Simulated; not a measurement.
# Sb2Te3, a composed functional: a self-consistent calculation at fixed positions

Program: an electronic-structure code (development build), plane waves with its own PAW datasets. The cell matches entry 1530738 of the Crystallography Open Database, at 0.997 times its volume per atom.

## Input

Lengths are in Å, energies in eV and positions fractional. Keys for the starting density, mixing and convergence are left out.

```yaml
crystal:
  lattice:
    - [2.12286512, 1.22563743, 9.97663691]
    - [-2.12286512, 1.22563743, 9.97663691]
    - [0.0, -2.45127485, 9.97663691]
  atoms:
    - { symbol: Sb, position: [0.6, 0.6, 0.6] }
    - { symbol: Sb, position: [0.4, 0.4, 0.4] }
    - { symbol: Te, position: [0.789, 0.789, 0.789] }
    - { symbol: Te, position: [0.211, 0.211, 0.211] }
    - { symbol: Te, position: [0.0, 0.0, 0.0] }
kpoints:
  mp_grid: { grid: [3, 3, 3], shift: [0, 0, 0] }
magnetization:
  spin_polarized: false
scf:
  occupations: { method: fermi_dirac, width: 0.0133 }
hamiltonian:
  pseudopotentials: { kind: paw }
  xc:
    exchange: hjs_pbesol
    correlation: pbesol
    exx: { coeff: 0.235, omega: 0.165 }
basis:
  ecutwfc: 420
```

## Result

The hybrid ran on the mesh above. Its free energy and density were then corrected to a 5×5×5 mesh, by adding the change that a PBEsol run showed between the two meshes.

- Free energy: -33640.1865 eV per cell, -6728.0373 eV per atom (its zero depends on the PAW datasets)
- Valence electrons: 78
- k-points at the start of the run: 6
- Spin: not polarised

Electrons near each atom are the smooth valence density's integral over a sphere (radii in Å: Sb 1.40, Te 1.40). The spheres may overlap, only waves up to 11 Å⁻¹ are summed, and the values aren't ionic charges.

| Atom | Electrons |
|---|---|
| Sb 1 | 12.91 |
| Sb 2 | 12.91 |
| Te 3 | 14.06 |
| Te 4 | 14.06 |
| Te 5 | 14.10 |

Long-wave Fourier components of the smooth valence density, as its integral over the cell times exp(-iG·r), in electrons:

| h k l | d, Å | Re | Im |
|---|---|---|---|
| 1 1 1 | 9.977 | 3.58 | 0.00 |
| 2 2 2 | 4.988 | -8.92 | 0.00 |
| 0 1 0 | 3.650 | -0.22 | 0.00 |
| 1 0 0 | 3.650 | -0.22 | 0.00 |
| 0 0 1 | 3.650 | -0.22 | 0.00 |
| 0 1 1 | 3.571 | -2.05 | 0.00 |
| 1 0 1 | 3.571 | -2.05 | 0.00 |
| 1 1 0 | 3.571 | -2.05 | 0.00 |
| 3 3 3 | 3.325 | 11.2 | 0.00 |
| 1 2 1 | 3.300 | 6.12 | 0.00 |
| 2 1 1 | 3.300 | 6.12 | 0.00 |
| 1 1 2 | 3.300 | 6.12 | 0.00 |
| 1 2 2 | 3.133 | 46.2 | 0.00 |
| 2 1 2 | 3.133 | 46.2 | 0.00 |

This state isn't known to be the ground state.
